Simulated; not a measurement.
# Cu6Sb2S8, PBE +U: a self-consistent calculation at fixed positions

Program: an electronic-structure code (development build), plane waves with its own PAW datasets. The cell is a slab in vacuum. It was generated, and needn't be a real material.

## Input

Lengths are in Å, energies in eV and positions fractional. Keys for the starting density, mixing and convergence are left out.

```yaml
crystal:
  lattice:
    - [6.033741, 0.0, 0.0]
    - [-0.053237, -6.511895, 0.0]
    - [0.0, 0.0, 22.92258586]
  atoms:
    - { symbol: Cu, position: [0.094339, 0.163506, 0.45575098], spin: -1.0 }
    - { symbol: Cu, position: [0.579513, 0.814801, 0.45977855], spin: -1.0 }
    - { symbol: Cu, position: [0.066882, 0.152834, 0.62646456], spin: 1.0 }
    - { symbol: Cu, position: [0.565466, 0.802882, 0.62160051], spin: -1.0 }
    - { symbol: Sb, position: [0.59415, 0.305401, 0.54152512] }
    - { symbol: Sb, position: [0.116847, 0.667662, 0.37432832] }
    - { symbol: Cu, position: [0.082045, 0.627908, 0.53839187], spin: 1.0 }
    - { symbol: Cu, position: [0.596638, 0.342461, 0.37081331], spin: 1.0 }
    - { symbol: S, position: [0.236624, 0.31233, 0.54278073] }
    - { symbol: S, position: [0.760955, 0.680207, 0.37521019] }
    - { symbol: S, position: [0.698949, 0.614095, 0.54251199] }
    - { symbol: S, position: [0.212996, 0.36862, 0.37232432] }
    - { symbol: S, position: [0.202977, 0.823112, 0.45566377] }
    - { symbol: S, position: [0.697402, 0.159308, 0.46503504] }
    - { symbol: S, position: [0.18911, 0.804408, 0.62918669] }
    - { symbol: S, position: [0.695318, 0.144904, 0.62151775] }
kpoints:
  mp_grid: { grid: [3, 3, 1], shift: [0.0, 0.0, 0.0] }
magnetization:
  spin_polarized: true
scf:
  occupations: { method: gaussian, width: 0.0786 }
hamiltonian:
  pseudopotentials: { kind: paw }
  xc: pbe
  hubbard:
    projectors: all-electron-ortho-atomic
    sites: [{ species: Cu, l: d, u_eff: 3.48 }]
efield:
  axis: 3
  dipole_correction: true
basis:
  ecutwfc: 420
```

## Result

- Free energy: -59929.5532 eV per cell, -3745.5971 eV per atom (its zero depends on the PAW datasets)
- Energy extrapolated to zero smearing: -59929.5417 eV per cell
- Valence electrons: 192
- k-points at the start of the run: 5
- Spin: collinear
- Total spin moment of the cell: about -0.2 μB

Electrons near each atom are the smooth valence density's integral over a sphere (radii in Å: Cu 1.40, Sb 1.40, S 1.32). The spheres may overlap, only waves up to 11 Å⁻¹ are summed, and the values aren't ionic charges. The spin moments are the program's own, from other spheres that don't overlap.

| Atom | Electrons | Spin moment, μB |
|---|---|---|
| Cu 1 | 18.56 | 0.01 |
| Cu 2 | 18.64 | 0.01 |
| Cu 3 | 18.44 | -0.05 |
| Cu 4 | 18.48 | -0.07 |
| Sb 5 | 14.15 | 0.00 |
| Sb 6 | 13.92 | 0.03 |
| Cu 7 | 18.63 | -0.02 |
| Cu 8 | 18.31 | 0.01 |
| S 9 | 5.66 | -0.01 |
| S 10 | 5.55 | 0.04 |
| S 11 | 5.71 | 0.00 |
| S 12 | 5.71 | 0.03 |
| S 13 | 5.61 | 0.03 |
| S 14 | 5.69 | 0.00 |
| S 15 | 5.20 | -0.18 |
| S 16 | 5.54 | -0.01 |

Long-wave Fourier components of the smooth valence density, as its integral over the cell times exp(-iG·r), in electrons:

| h k l | d, Å | Re | Im |
|---|---|---|---|
| 0 0 1 | 22.923 | -159 | 0.95 |
| 0 0 2 | 11.461 | 79.7 | -1.62 |
| 0 0 3 | 7.641 | 0.23 | 1.04 |
| 0 1 0 | 6.512 | -2.27 | 1.11 |
| 0 1 1 | 6.264 | -1.88 | 17.5 |
| 0 1 -1 | 6.264 | 5.17 | -20.6 |
| 1 0 0 | 6.034 | -0.76 | -1.85 |
| 1 0 1 | 5.835 | 1.23 | 5.56 |
| 1 0 -1 | 5.835 | -1.15 | -1.86 |
| 0 0 4 | 5.731 | -40.9 | 1.80 |
| 0 1 2 | 5.662 | 4.30 | -17.9 |
| 0 1 -2 | 5.662 | -5.19 | 23.0 |
| 1 0 2 | 5.339 | 0.77 | -6.92 |
| 1 0 -2 | 5.339 | 2.90 | 2.91 |

This state isn't known to be the ground state.
